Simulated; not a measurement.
# Pt4Mg2, a composed functional: a self-consistent calculation at fixed positions

Program: an electronic-structure code (development build), plane waves with its own PAW datasets. The cell is a known structure type with other elements put in, at an estimated volume. It was generated, and needn't be a real material.

## Input

Lengths are in Å, energies in eV and positions fractional. Keys for the starting density, mixing and convergence are left out.

```yaml
crystal:
  lattice:
    - [-2.072971, 3.371191, 3.534252]
    - [4.145942, 0.0, 0.0]
    - [2.072971, 3.371191, -3.534252]
  atoms:
    - { symbol: Pt, position: [0.88, 0.33, 0.22] }
    - { symbol: Pt, position: [0.28, 0.33, 0.62] }
    - { symbol: Pt, position: [0.12, 0.67, 0.78] }
    - { symbol: Pt, position: [0.72, 0.67, 0.38] }
    - { symbol: Mg, position: [0.31, 0.06, 0.19] }
    - { symbol: Mg, position: [0.69, 0.94, 0.81] }
kpoints:
  mp_grid: { grid: [2, 3, 2], shift: [0, 0, 0] }
magnetization:
  spin_polarized: false
scf:
  occupations: { method: fermi_dirac }
hamiltonian:
  pseudopotentials: { kind: paw }
  xc:
    exchange: pbe
    correlation: pbe
    exx: { coeff: 0.296, omega: 0.121 }
basis:
  ecutwfc: 420
```

## Result

The hybrid ran on the mesh above. Its free energy and density were then corrected to a 4×5×4 mesh, by adding the change that a PBE run showed between the two meshes.

- Free energy: -53952.2019 eV per cell, -8992.0336 eV per atom (its zero depends on the PAW datasets)
- Valence electrons: 92
- k-points at the start of the run: 6
- Spin: not polarised

Electrons near each atom are the smooth valence density's integral over a sphere (radii in Å: Pt 1.40, Mg 1.40). The spheres may overlap, only waves up to 11 Å⁻¹ are summed, and the values aren't ionic charges.

| Atom | Electrons |
|---|---|
| Pt 1 | 17.46 |
| Pt 2 | 17.46 |
| Pt 3 | 17.46 |
| Pt 4 | 17.46 |
| Mg 5 | 8.98 |
| Mg 6 | 8.98 |

Long-wave Fourier components of the smooth valence density, as its integral over the cell times exp(-iG·r), in electrons:

| h k l | d, Å | Re | Im |
|---|---|---|---|
| 0 0 1 | 4.879 | -9.67 | 0.00 |
| 1 0 0 | 4.879 | 9.67 | 0.00 |
| 0 1 0 | 3.576 | -10.0 | 0.00 |
| 1 -1 -1 | 3.576 | -10.0 | 0.00 |
| 1 0 -1 | 3.534 | -15.6 | 0.00 |
| 1 0 1 | 3.371 | 23.9 | 0.00 |
| 0 1 -1 | 2.498 | 18.1 | 0.00 |
| 1 1 0 | 2.498 | -18.1 | 0.00 |
| 1 -1 -2 | 2.498 | 18.2 | 0.00 |
| 2 -1 -1 | 2.498 | -18.2 | 0.00 |
| 0 1 2 | 2.453 | -25.4 | 0.00 |
| 1 1 1 | 2.453 | -25.4 | 0.00 |
| 1 -1 1 | 2.453 | -25.4 | 0.00 |
| 2 -1 0 | 2.453 | -25.4 | 0.00 |

This state isn't known to be the ground state.
